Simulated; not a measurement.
# Mo12S4, r2SCAN: a self-consistent calculation at fixed positions

Program: an electronic-structure code (development build), plane waves with its own PAW datasets. The cell is a known structure type with other elements put in, then strained and with its atoms displaced. It was generated, and needn't be a real material.

## Input

Lengths are in Å, energies in eV and positions fractional. Keys for the starting density, mixing and convergence are left out.

```yaml
crystal:
  lattice:
    - [-0.110581, -0.075092, 4.725225]
    - [4.869794, -4.925666, 2.325994]
    - [4.849421, 4.794711, -2.554193]
  atoms:
    - { symbol: Mo, position: [0.824917, 0.998582, 0.191648] }
    - { symbol: Mo, position: [0.203177, 0.170729, 0.03072] }
    - { symbol: Mo, position: [0.643208, 0.992456, 0.787863] }
    - { symbol: Mo, position: [0.33618, 0.837518, 0.005765] }
    - { symbol: Mo, position: [0.430489, 0.990393, 0.413614] }
    - { symbol: Mo, position: [0.546753, 0.405968, 0.969881] }
    - { symbol: Mo, position: [0.049355, 0.99286, 0.590729] }
    - { symbol: Mo, position: [0.928313, 0.598371, 0.977619] }
    - { symbol: Mo, position: [0.012628, 0.351469, 0.336337] }
    - { symbol: Mo, position: [0.645979, 0.334994, 0.658442] }
    - { symbol: Mo, position: [0.976806, 0.643384, 0.641528] }
    - { symbol: Mo, position: [0.370358, 0.665426, 0.360571] }
    - { symbol: S, position: [0.456016, 0.296564, 0.294096] }
    - { symbol: S, position: [0.14184, 0.28518, 0.703605] }
    - { symbol: S, position: [0.574945, 0.706094, 0.701375] }
    - { symbol: S, position: [0.779767, 0.715338, 0.2787] }
kpoints:
  mp_grid: { grid: [4, 3, 3], shift: [0.0, 0.5, 0.5] }
magnetization:
  spin_polarized: false
scf:
  occupations: { method: methfessel_paxton, width: 0.0811 }
  lower_state_search: "off"
hamiltonian:
  pseudopotentials: { kind: paw }
  xc: r2scan
basis:
  ecutwfc: 500
```

## Result

- Free energy: -63229.5048 eV per cell, -3951.8441 eV per atom (its zero depends on the PAW datasets)
- Energy extrapolated to zero smearing: -63229.5045 eV per cell
- Valence electrons: 192
- k-points at the start of the run: 19
- Spin: not polarised

Electrons near each atom are the smooth valence density's integral over a sphere (radii in Å: Mo 1.40, S 1.32). The spheres may overlap, only waves up to 11 Å⁻¹ are summed, and the values aren't ionic charges.

| Atom | Electrons |
|---|---|
| Mo 1 | 13.03 |
| Mo 2 | 13.40 |
| Mo 3 | 13.19 |
| Mo 4 | 13.11 |
| Mo 5 | 13.28 |
| Mo 6 | 12.96 |
| Mo 7 | 13.14 |
| Mo 8 | 13.23 |
| Mo 9 | 13.14 |
| Mo 10 | 13.25 |
| Mo 11 | 13.40 |
| Mo 12 | 13.15 |
| S 13 | 6.32 |
| S 14 | 6.21 |
| S 15 | 6.86 |
| S 16 | 6.16 |

Long-wave Fourier components of the smooth valence density, as its integral over the cell times exp(-iG·r), in electrons:

| h k l | d, Å | Re | Im |
|---|---|---|---|
| 0 1 0 | 6.939 | 8.89 | 1.78 |
| 0 0 1 | 6.746 | 1.23 | 1.75 |
| 0 1 1 | 4.854 | -4.15 | -5.69 |
| 0 1 -1 | 4.819 | -3.23 | 1.48 |
| 1 0 -1 | 4.326 | 8.48 | 0.37 |
| 1 1 -1 | 4.295 | 3.42 | -0.41 |
| 1 0 0 | 4.185 | -1.00 | 1.42 |
| 1 1 0 | 4.167 | -6.15 | -5.96 |
| 0 2 0 | 3.469 | 8.44 | 3.12 |
| 0 0 2 | 3.373 | 5.06 | -1.36 |
| 1 0 -2 | 3.267 | -11.0 | -2.86 |
| 1 -1 -1 | 3.258 | -11.8 | -4.77 |
| 1 1 -2 | 3.248 | -5.45 | -6.68 |
| 1 2 -1 | 3.219 | -18.5 | -0.03 |

This state isn't known to be the ground state.
